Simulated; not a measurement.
# F6KVCs2, PBE: a self-consistent calculation at fixed positions

Program: an electronic-structure code (development build), plane waves with its own PAW datasets. The cell matches entry 1534152 of the Crystallography Open Database, at 0.987 times its volume per atom.

## Input

Lengths are in Å, energies in eV and positions fractional. Keys for the starting density, mixing and convergence are left out.

```yaml
crystal:
  lattice:
    - [0.0, 4.504224, 4.504224]
    - [4.504224, 0.0, 4.504224]
    - [4.504224, 4.504224, 0.0]
  atoms:
    - { symbol: F, position: [0.785, 0.215, 0.215] }
    - { symbol: F, position: [0.215, 0.785, 0.215] }
    - { symbol: F, position: [0.215, 0.785, 0.785] }
    - { symbol: F, position: [0.785, 0.215, 0.785] }
    - { symbol: F, position: [0.215, 0.215, 0.785] }
    - { symbol: F, position: [0.785, 0.785, 0.215] }
    - { symbol: K, position: [0.5, 0.5, 0.5] }
    - { symbol: V, position: [0.0, 0.0, 0.0] }
    - { symbol: Cs, position: [0.25, 0.25, 0.25] }
    - { symbol: Cs, position: [0.75, 0.75, 0.75] }
kpoints:
  mp_grid: { grid: [4, 4, 4], shift: [0.0, 0.0, 0.0] }
magnetization:
  spin_polarized: false
scf:
  occupations: { method: fermi_dirac }
  lower_state_search: "off"
hamiltonian:
  pseudopotentials: { kind: paw }
  xc: pbe
basis:
  ecutwfc: 420
```

## Result

- Free energy: -20653.3954 eV per cell, -2065.3395 eV per atom (its zero depends on the PAW datasets)
- Energy extrapolated to zero smearing: -20653.2069 eV per cell
- Valence electrons: 82
- k-points at the start of the run: 8
- Spin: not polarised

Electrons near each atom are the smooth valence density's integral over a sphere (radii in Å: F 0.96, K 1.40, V 1.40, Cs 1.40). The spheres may overlap, only waves up to 11 Å⁻¹ are summed, and the values aren't ionic charges.

| Atom | Electrons |
|---|---|
| F 1 | 6.72 |
| F 2 | 6.72 |
| F 3 | 6.72 |
| F 4 | 6.72 |
| F 5 | 6.72 |
| F 6 | 6.72 |
| K 7 | 7.91 |
| V 8 | 13.05 |
| Cs 9 | 6.70 |
| Cs 10 | 6.70 |

Long-wave Fourier components of the smooth valence density, as its integral over the cell times exp(-iG·r), in electrons:

| h k l | d, Å | Re | Im |
|---|---|---|---|
| 0 0 1 | 5.201 | 12.2 | 0.00 |
| 0 1 0 | 5.201 | 12.2 | 0.00 |
| 1 0 0 | 5.201 | 12.2 | 0.00 |
| 1 1 1 | 5.201 | 12.2 | 0.00 |
| 0 1 1 | 4.504 | 20.2 | 0.00 |
| 1 0 1 | 4.504 | 20.2 | 0.00 |
| 1 1 0 | 4.504 | 20.2 | 0.00 |
| 1 2 1 | 3.185 | 11.4 | 0.00 |
| 2 1 1 | 3.185 | 11.4 | 0.00 |
| 0 1 -1 | 3.185 | 11.4 | 0.00 |
| 1 0 -1 | 3.185 | 11.4 | 0.00 |
| 1 1 2 | 3.185 | 11.4 | 0.00 |
| 1 -1 0 | 3.185 | 11.4 | 0.00 |
| 0 1 2 | 2.716 | 1.21 | 0.00 |

This state isn't known to be the ground state.
